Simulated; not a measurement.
# Sn2Fe2Ho, r2SCAN: a self-consistent calculation at fixed positions

Program: an electronic-structure code (development build), plane waves with its own PAW datasets. The cell is a known structure type with other elements put in, then strained and with its atoms displaced. It was generated, and needn't be a real material.

## Input

Lengths are in Å, energies in eV and positions fractional. Keys for the starting density, mixing and convergence are left out.

```yaml
crystal:
  lattice:
    - [0.001904, 4.060391, -0.018808]
    - [4.107317, 0.001904, -0.045022]
    - [2.114766, 2.056277, -5.522439]
  atoms:
    - { symbol: Sn, position: [0.326328, 0.436931, 0.284739] }
    - { symbol: Sn, position: [0.63263, 0.649425, 0.750994] }
    - { symbol: Fe, position: [0.741448, 0.279844, 0.492278] }
    - { symbol: Fe, position: [0.251821, 0.723832, 0.505876] }
    - { symbol: Ho, position: [0.008224, 0.031914, 0.982311] }
kpoints:
  mp_grid: { grid: [5, 5, 4], shift: [0.0, 0.5, 0.5] }
magnetization:
  spin_polarized: false
scf:
  occupations: { method: fermi_dirac, width: 0.0138 }
  lower_state_search: standard
hamiltonian:
  pseudopotentials: { kind: paw }
  xc: r2scan
basis:
  ecutwfc: 500
```

## Result

- Free energy: -32373.8339 eV per cell, -6474.7668 eV per atom (its zero depends on the PAW datasets)
- Energy extrapolated to zero smearing: -32373.8217 eV per cell
- Valence electrons: 81
- k-points at the start of the run: 50
- Spin: not polarised

Electrons near each atom are the smooth valence density's integral over a sphere (radii in Å: Sn 1.40, Fe 1.40, Ho 1.40). The spheres may overlap, only waves up to 11 Å⁻¹ are summed, and the values aren't ionic charges.

| Atom | Electrons |
|---|---|
| Sn 1 | 13.07 |
| Sn 2 | 12.73 |
| Fe 3 | 16.10 |
| Fe 4 | 16.32 |
| Ho 5 | 18.88 |

Long-wave Fourier components of the smooth valence density, as its integral over the cell times exp(-iG·r), in electrons:

| h k l | d, Å | Re | Im |
|---|---|---|---|
| 0 0 1 | 5.489 | -13.5 | 2.10 |
| 0 1 1 | 3.874 | 9.36 | 2.50 |
| 1 0 1 | 3.820 | 2.73 | 0.74 |
| 0 1 0 | 3.819 | -4.10 | 1.08 |
| 1 0 0 | 3.797 | 3.65 | -2.26 |
| 1 1 1 | 2.888 | 5.94 | -6.22 |
| 1 -1 0 | 2.886 | 4.95 | 7.18 |
| 0 1 2 | 2.762 | 22.7 | -6.20 |
| 0 0 2 | 2.745 | 19.5 | 6.38 |
| 1 0 2 | 2.731 | 20.8 | 1.00 |
| 1 0 -1 | 2.706 | 24.8 | 1.09 |
| 0 1 -1 | 2.703 | 26.9 | -5.57 |
| 1 1 2 | 2.580 | 30.9 | 0.89 |
| 1 -1 -1 | 2.564 | 27.7 | -1.73 |

This state isn't known to be the ground state.
